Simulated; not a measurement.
# Ga3Rb3Ca3, PBE: a self-consistent calculation at fixed positions

Program: an electronic-structure code (development build), plane waves with its own PAW datasets. The cell is a known structure type with other elements put in, then strained and with its atoms displaced. It was generated, and needn't be a real material.

## Input

Lengths are in Å, energies in eV and positions fractional. Keys for the starting density, mixing and convergence are left out.

```yaml
crystal:
  lattice:
    - [4.053278, 7.132982, -0.156484]
    - [-4.161948, 7.195722, 0.020942]
    - [-0.107205, -0.047284, 4.874779]
  atoms:
    - { symbol: Ga, position: [0.004524, 0.998872, 0.984532] }
    - { symbol: Ga, position: [0.339068, 0.335518, 0.507758] }
    - { symbol: Ga, position: [0.669149, 0.672633, 0.497572] }
    - { symbol: Rb, position: [0.759772, 0.240021, 0.496649] }
    - { symbol: Rb, position: [0.236589, 0.995447, 0.505597] }
    - { symbol: Rb, position: [0.998959, 0.763669, 0.489138] }
    - { symbol: Ca, position: [0.430443, 0.569702, 0.006132] }
    - { symbol: Ca, position: [0.576516, 0.005985, 0.002533] }
    - { symbol: Ca, position: [0.002121, 0.42771, 0.003353] }
kpoints:
  mp_grid: { grid: [3, 3, 4], shift: [0.0, 0.5, 0.5] }
magnetization:
  spin_polarized: false
scf:
  occupations: { method: fermi_dirac }
  lower_state_search: "off"
hamiltonian:
  pseudopotentials: { kind: paw }
  xc: pbe
basis:
  ecutwfc: 420
```

## Result

- Free energy: -26599.2147 eV per cell, -2955.4683 eV per atom (its zero depends on the PAW datasets)
- Energy extrapolated to zero smearing: -26599.0652 eV per cell
- Valence electrons: 96
- k-points at the start of the run: 18
- Spin: not polarised

Electrons near each atom are the smooth valence density's integral over a sphere (radii in Å: Ga 1.40, Rb 1.40, Ca 1.40). The spheres may overlap, only waves up to 11 Å⁻¹ are summed, and the values aren't ionic charges.

| Atom | Electrons |
|---|---|
| Ga 1 | 11.91 |
| Ga 2 | 11.82 |
| Ga 3 | 11.80 |
| Rb 4 | 7.57 |
| Rb 5 | 7.56 |
| Rb 6 | 7.57 |
| Ca 7 | 8.33 |
| Ca 8 | 8.32 |
| Ca 9 | 8.32 |

Long-wave Fourier components of the smooth valence density, as its integral over the cell times exp(-iG·r), in electrons:

| h k l | d, Å | Re | Im |
|---|---|---|---|
| 0 1 0 | 7.171 | 1.94 | 0.14 |
| 1 1 0 | 7.163 | 2.28 | 0.99 |
| 1 0 0 | 7.074 | 1.54 | 0.25 |
| 0 0 1 | 4.871 | -7.54 | 0.56 |
| 1 2 0 | 4.156 | 19.4 | -0.11 |
| 1 -1 0 | 4.104 | 18.9 | 0.47 |
| 1 0 -1 | 4.104 | 8.49 | -1.11 |
| 2 1 0 | 4.099 | 18.0 | -3.64 |
| 0 1 1 | 4.083 | 9.71 | 0.56 |
| 1 1 -1 | 4.065 | 9.05 | -1.02 |
| 1 1 1 | 3.991 | 9.02 | 0.41 |
| 0 1 -1 | 3.977 | 7.97 | -1.94 |
| 1 0 1 | 3.926 | 10.2 | 0.21 |
| 0 2 0 | 3.586 | 8.88 | 0.85 |

This state isn't known to be the ground state.
